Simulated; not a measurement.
# Rh3CaB2, PBE with spin-orbit coupling: a self-consistent calculation at fixed positions

Program: an electronic-structure code (development build), plane waves with its own PAW datasets. The cell is strained, with displaced atoms. It was generated, and needn't be a real material.

## Input

Lengths are in Å, energies in eV and positions fractional. Keys for the starting density, mixing and convergence are left out.

```yaml
crystal:
  lattice:
    - [5.723908, -0.01371, 0.117525]
    - [-2.873827, 4.721915, -0.13337]
    - [0.061801, -0.045302, 2.938825]
  atoms:
    - { symbol: Rh, position: [0.507401, 0.006978, 0.058989] }
    - { symbol: Rh, position: [0.514931, 0.504605, 0.027195] }
    - { symbol: Rh, position: [0.970457, 0.490611, 0.080353] }
    - { symbol: Ca, position: [0.999229, 0.022581, 0.525117] }
    - { symbol: B, position: [0.359084, 0.690826, 0.457035] }
    - { symbol: B, position: [0.672083, 0.363327, 0.48082] }
kpoints:
  mp_grid: { grid: [4, 4, 6], shift: [0.0, 0.5, 0.5] }
magnetization:
  noncollinear: true
  spin_orbit: true
scf:
  occupations: { method: methfessel_paxton, width: 0.165 }
hamiltonian:
  pseudopotentials: { kind: paw_fr }
  xc: pbe
basis:
  ecutwfc: 420
```

## Result

- Free energy: -21345.3551 eV per cell, -3557.5592 eV per atom (its zero depends on the PAW datasets)
- Energy extrapolated to zero smearing: -21345.3554 eV per cell
- Valence electrons: 67
- k-points at the start of the run: 48
- Spin: spinor wavefunctions, with every site's spin moment under 0.01 μB

Electrons near each atom are the smooth valence density's integral over a sphere (radii in Å: Rh 1.40, Ca 1.40, B 1.15). The spheres may overlap, only waves up to 11 Å⁻¹ are summed, and the values aren't ionic charges.

| Atom | Electrons |
|---|---|
| Rh 1 | 16.74 |
| Rh 2 | 16.72 |
| Rh 3 | 16.70 |
| Ca 4 | 8.58 |
| B 5 | 3.13 |
| B 6 | 3.54 |

Long-wave Fourier components of the smooth valence density, as its integral over the cell times exp(-iG·r), in electrons:

| h k l | d, Å | Re | Im |
|---|---|---|---|
| 1 -1 0 | 4.899 | -8.35 | -1.69 |
| 1 0 0 | 4.882 | -9.05 | 4.90 |
| 0 1 0 | 4.713 | -8.64 | -1.73 |
| 0 0 1 | 2.936 | 21.2 | -10.5 |
| 2 -1 0 | 2.860 | -2.03 | -1.32 |
| 1 -2 0 | 2.759 | -2.83 | 2.71 |
| 1 1 0 | 2.749 | -2.44 | -4.11 |
| 1 -1 1 | 2.578 | -12.1 | 5.08 |
| 1 0 1 | 2.538 | -12.2 | 4.09 |
| 0 1 -1 | 2.527 | -12.0 | -3.65 |
| 1 0 -1 | 2.495 | -14.1 | 0.98 |
| 1 -1 -1 | 2.463 | -10.3 | -8.95 |
| 0 1 1 | 2.458 | -11.9 | 3.48 |
| 2 -2 0 | 2.449 | 29.1 | 2.19 |

This state isn't known to be the ground state.
